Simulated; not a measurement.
# O6Pb2TeMgCo, r2SCAN: a self-consistent calculation at fixed positions

Program: an electronic-structure code (development build), plane waves with its own PAW datasets. The cell is a crystal's, with a point defect. It was generated, and needn't be a real material.

## Input

Lengths are in Å, energies in eV and positions fractional. Keys for the starting density, mixing and convergence are left out.

```yaml
crystal:
  lattice:
    - [-0.168332, 4.131821, 4.116665]
    - [4.005558, -0.121613, 4.069946]
    - [3.979839, 4.059384, -0.095894]
  atoms:
    - { symbol: O, position: [0.759266, 0.232686, 0.288707] }
    - { symbol: O, position: [0.298854, 0.705274, 0.249468] }
    - { symbol: O, position: [0.255256, 0.738318, 0.784779] }
    - { symbol: O, position: [0.728632, 0.27263, 0.747869] }
    - { symbol: O, position: [0.260607, 0.238608, 0.766279] }
    - { symbol: O, position: [0.712114, 0.75681, 0.245165] }
    - { symbol: Pb, position: [0.252136, 0.212246, 0.270027] }
    - { symbol: Pb, position: [0.778408, 0.720884, 0.750242] }
    - { symbol: Te, position: [0.518796, 0.521107, 0.489525] }
    - { symbol: Mg, position: [0.981272, 0.039921, 0.004187] }
    - { symbol: Co, position: [0.86989, 0.123155, 0.540152], spin: 3.0 }
kpoints:
  mp_grid: { grid: [4, 4, 4], shift: [0.0, 0.5, 0.0] }
magnetization:
  spin_polarized: true
scf:
  occupations: { method: fermi_dirac }
hamiltonian:
  pseudopotentials: { kind: paw }
  xc: r2scan
total_charge: 1
basis:
  ecutwfc: 500
```

## Result

- Free energy: -41306.6734 eV per cell, -3755.1521 eV per atom (its zero depends on the PAW datasets)
- Energy extrapolated to zero smearing: -41306.6655 eV per cell
- Valence electrons: 106
- k-points at the start of the run: 32
- Spin: collinear
- Total spin moment of the cell: about 2.0 μB

Electrons near each atom are the smooth valence density's integral over a sphere (radii in Å: O 0.95, Pb 1.40, Te 1.40, Mg 1.40, Co 1.39). The spheres may overlap, only waves up to 11 Å⁻¹ are summed, and the values aren't ionic charges. The spin moments are the program's own, from other spheres that don't overlap.

| Atom | Electrons | Spin moment, μB |
|---|---|---|
| O 1 | 5.98 | 0.15 |
| O 2 | 5.66 | 0.02 |
| O 3 | 5.58 | 0.03 |
| O 4 | 6.16 | 0.16 |
| O 5 | 5.58 | 0.01 |
| O 6 | 5.79 | 0.00 |
| Pb 7 | 12.00 | 0.00 |
| Pb 8 | 11.93 | 0.00 |
| Te 9 | 15.11 | 0.00 |
| Mg 10 | 9.41 | 0.00 |
| Co 11 | 20.43 | 1.15 |

Long-wave Fourier components of the smooth valence density, as its integral over the cell times exp(-iG·r), in electrons:

| h k l | d, Å | Re | Im |
|---|---|---|---|
| 1 0 0 | 4.873 | 4.09 | 12.9 |
| 0 1 0 | 4.799 | 5.65 | -10.8 |
| 0 0 1 | 4.759 | -18.9 | 2.84 |
| 1 1 1 | 4.613 | -21.0 | 3.73 |
| 1 0 1 | 4.153 | -1.72 | -5.97 |
| 1 1 0 | 4.139 | 24.5 | -6.19 |
| 0 1 1 | 4.072 | 2.76 | 8.50 |
| 1 -1 0 | 2.979 | 21.3 | 13.9 |
| 1 0 -1 | 2.955 | 15.2 | -15.7 |
| 0 1 -1 | 2.951 | 9.71 | 8.59 |
| 2 1 1 | 2.913 | 11.3 | -13.1 |
| 1 2 1 | 2.853 | 12.6 | 8.97 |
| 1 1 2 | 2.841 | 32.6 | -4.27 |
| 1 -1 1 | 2.533 | 1.45 | -10.1 |

This state isn't known to be the ground state.
